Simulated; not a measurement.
# Tm2Ge6Cr2, PBE: a self-consistent calculation at fixed positions

Program: an electronic-structure code (development build), plane waves with its own PAW datasets. The cell is a known structure type with other elements put in, then strained and with its atoms displaced. It was generated, and needn't be a real material.

## Input

Lengths are in Å, energies in eV and positions fractional. Keys for the starting density, mixing and convergence are left out.

```yaml
crystal:
  lattice:
    - [6.148528, 0.121757, 0.02267]
    - [-2.968819, 5.235695, 0.063932]
    - [0.021061, 0.08074, 5.749558]
  atoms:
    - { symbol: Tm, position: [0.322568, 0.655527, 0.793936] }
    - { symbol: Tm, position: [0.650705, 0.328672, 0.224267] }
    - { symbol: Ge, position: [0.217338, 0.418914, 0.26272] }
    - { symbol: Ge, position: [0.795966, 0.200266, 0.76354] }
    - { symbol: Ge, position: [0.603774, 0.807254, 0.249102] }
    - { symbol: Ge, position: [0.781015, 0.613569, 0.758566] }
    - { symbol: Ge, position: [0.195838, 0.790812, 0.229137] }
    - { symbol: Ge, position: [0.42325, 0.19255, 0.725354] }
    - { symbol: Cr, position: [0.007752, 0.007377, 0.982584] }
    - { symbol: Cr, position: [0.028303, 0.051446, 0.50579] }
kpoints:
  mp_grid: { grid: [4, 4, 3], shift: [0.0, 0.5, 0.0] }
magnetization:
  spin_polarized: false
scf:
  occupations: { method: fermi_dirac }
  lower_state_search: "off"
hamiltonian:
  pseudopotentials: { kind: paw }
  xc: pbe
basis:
  ecutwfc: 420
```

## Result

- Free energy: -58349.6106 eV per cell, -5834.9611 eV per atom (its zero depends on the PAW datasets)
- Energy extrapolated to zero smearing: -58349.1887 eV per cell
- Valence electrons: 158
- k-points at the start of the run: 24
- Spin: not polarised

Electrons near each atom are the smooth valence density's integral over a sphere (radii in Å: Tm 1.40, Ge 1.40, Cr 1.40). The spheres may overlap, only waves up to 11 Å⁻¹ are summed, and the values aren't ionic charges.

| Atom | Electrons |
|---|---|
| Tm 1 | 20.92 |
| Tm 2 | 20.92 |
| Ge 3 | 13.31 |
| Ge 4 | 13.29 |
| Ge 5 | 13.09 |
| Ge 6 | 13.11 |
| Ge 7 | 13.21 |
| Ge 8 | 13.26 |
| Cr 9 | 13.39 |
| Cr 10 | 13.38 |

Long-wave Fourier components of the smooth valence density, as its integral over the cell times exp(-iG·r), in electrons:

| h k l | d, Å | Re | Im |
|---|---|---|---|
| 0 0 1 | 5.748 | 9.26 | 1.24 |
| 1 0 0 | 5.408 | -4.36 | -2.54 |
| 0 1 0 | 5.292 | -1.30 | -3.24 |
| 1 -1 0 | 5.225 | 0.16 | 1.76 |
| 1 0 1 | 3.979 | -2.30 | 4.05 |
| 0 1 1 | 3.949 | -3.99 | 9.69 |
| 1 0 -1 | 3.900 | -0.97 | -1.69 |
| 1 -1 -1 | 3.882 | -3.89 | -0.89 |
| 1 -1 1 | 3.850 | -7.64 | 1.17 |
| 0 1 -1 | 3.840 | -2.48 | 5.31 |
| 1 1 0 | 3.113 | 39.6 | 2.58 |
| 2 -1 0 | 3.072 | 40.6 | 7.12 |
| 1 -2 0 | 3.009 | 37.0 | -0.47 |
| 0 0 2 | 2.874 | -65.1 | 3.22 |

This state isn't known to be the ground state.
